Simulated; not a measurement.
# Pb2F2Cl2, PBE: a self-consistent calculation at fixed positions

Program: an electronic-structure code (development build), plane waves with its own PAW datasets. The cell is strained, with displaced atoms. It was generated, and needn't be a real material.

## Input

Lengths are in Å, energies in eV and positions fractional. Keys for the starting density, mixing and convergence are left out.

```yaml
crystal:
  lattice:
    - [4.107411, -0.003087, -0.024828]
    - [-0.003087, 4.091415, 0.006852]
    - [-0.043694, 0.012058, 7.197481]
  atoms:
    - { symbol: Pb, position: [0.353985, 0.291646, 0.208642] }
    - { symbol: Pb, position: [0.706, 0.772996, 0.770393] }
    - { symbol: F, position: [0.815388, 0.232963, 0.987369] }
    - { symbol: F, position: [0.249976, 0.73927, 0.983153] }
    - { symbol: Cl, position: [0.236137, 0.300879, 0.717915] }
    - { symbol: Cl, position: [0.736986, 0.830873, 0.387283] }
kpoints:
  mp_grid: { grid: [5, 5, 3], shift: [0.5, 0.5, 0.0] }
magnetization:
  spin_polarized: false
scf:
  occupations: { method: fermi_dirac }
  lower_state_search: "off"
hamiltonian:
  pseudopotentials: { kind: paw }
  xc: pbe
basis:
  ecutwfc: 420
```

## Result

- Free energy: -27592.5115 eV per cell, -4598.7519 eV per atom (its zero depends on the PAW datasets)
- Energy extrapolated to zero smearing: -27592.5115 eV per cell
- Valence electrons: 56
- k-points at the start of the run: 38
- Spin: not polarised

Electrons near each atom are the smooth valence density's integral over a sphere (radii in Å: Pb 1.40, F 0.96, Cl 1.28). The spheres may overlap, only waves up to 11 Å⁻¹ are summed, and the values aren't ionic charges.

| Atom | Electrons |
|---|---|
| Pb 1 | 11.73 |
| Pb 2 | 11.83 |
| F 3 | 6.66 |
| F 4 | 6.67 |
| Cl 5 | 6.26 |
| Cl 6 | 6.24 |

Long-wave Fourier components of the smooth valence density, as its integral over the cell times exp(-iG·r), in electrons:

| h k l | d, Å | Re | Im |
|---|---|---|---|
| 0 0 1 | 7.197 | 12.2 | 3.71 |
| 1 0 0 | 4.107 | -5.88 | 1.07 |
| 0 1 0 | 4.091 | 0.01 | -0.11 |
| 0 0 2 | 3.599 | -7.62 | 2.65 |
| 1 0 -1 | 3.586 | 8.64 | -7.11 |
| 0 1 1 | 3.562 | -11.7 | -2.38 |
| 0 1 -1 | 3.552 | 8.70 | -3.72 |
| 1 0 1 | 3.549 | -6.69 | -0.05 |
| 1 -1 0 | 2.901 | 9.05 | 6.46 |
| 1 1 0 | 2.897 | -7.34 | 5.69 |
| 1 0 -2 | 2.723 | 15.2 | -0.26 |
| 0 1 2 | 2.707 | -6.94 | 5.11 |
| 1 -1 -1 | 2.701 | -4.32 | 0.80 |
| 0 1 -2 | 2.698 | 10.6 | -0.74 |

This state isn't known to be the ground state.
